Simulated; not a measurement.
# Ce2Os4, PBE: a self-consistent calculation at fixed positions

Program: an electronic-structure code (development build), plane waves with its own PAW datasets. The cell is strained, with displaced atoms. It was generated, and needn't be a real material.

## Input

Lengths are in Å, energies in eV and positions fractional. Keys for the starting density, mixing and convergence are left out.

```yaml
crystal:
  lattice:
    - [0.013438, 3.845947, 3.844138]
    - [3.884999, -0.008086, 3.865662]
    - [3.877744, 3.860216, -0.000831]
  atoms:
    - { symbol: Ce, position: [0.980722, 0.006238, 0.020862] }
    - { symbol: Ce, position: [0.263164, 0.27424, 0.235836] }
    - { symbol: Os, position: [0.645688, 0.632992, 0.612338] }
    - { symbol: Os, position: [0.144168, 0.627626, 0.618971] }
    - { symbol: Os, position: [0.617272, 0.587004, 0.162962] }
    - { symbol: Os, position: [0.661758, 0.138838, 0.610564] }
kpoints:
  mp_grid: { grid: [4, 4, 4], shift: [0.0, 0.5, 0.0] }
magnetization:
  spin_polarized: false
scf:
  occupations: { method: fermi_dirac }
  lower_state_search: "off"
hamiltonian:
  pseudopotentials: { kind: paw }
  xc: pbe
basis:
  ecutwfc: 420
```

## Result

- Free energy: -58690.1697 eV per cell, -9781.6950 eV per atom (its zero depends on the PAW datasets)
- Energy extrapolated to zero smearing: -58690.0217 eV per cell
- Valence electrons: 88
- k-points at the start of the run: 32
- Spin: not polarised

Electrons near each atom are the smooth valence density's integral over a sphere (radii in Å: Ce 1.40, Os 1.40). The spheres may overlap, only waves up to 11 Å⁻¹ are summed, and the values aren't ionic charges.

| Atom | Electrons |
|---|---|
| Ce 1 | 9.47 |
| Ce 2 | 9.48 |
| Os 3 | 14.89 |
| Os 4 | 14.90 |
| Os 5 | 15.01 |
| Os 6 | 14.96 |

Long-wave Fourier components of the smooth valence density, as the integral over the cell of the density times exp(-iG·r), in electrons:

| h k l | d, Å | Re | Im |
|---|---|---|---|
| 0 1 0 | 4.474 | -12.9 | 7.08 |
| 0 0 1 | 4.463 | -13.2 | 5.12 |
| 1 1 1 | 4.462 | -9.92 | -8.44 |
| 1 0 0 | 4.441 | -8.51 | 12.1 |
| 0 1 1 | 3.875 | 0.44 | -0.69 |
| 1 0 1 | 3.857 | 0.91 | -0.23 |
| 1 1 0 | 3.855 | 6.39 | 2.05 |
| 1 2 1 | 2.740 | 7.43 | 3.73 |
| 1 1 2 | 2.736 | 7.46 | -0.76 |
| 0 1 -1 | 2.735 | 8.32 | -4.43 |
| 1 -1 0 | 2.731 | 7.36 | 0.71 |
| 1 0 -1 | 2.726 | 7.08 | -5.03 |
| 2 1 1 | 2.719 | 6.81 | 0.30 |
| 0 2 1 | 2.338 | 14.2 | 9.92 |

This state isn't known to be the ground state. Spin polarisation was switched off, and a magnetic state may lie much lower.
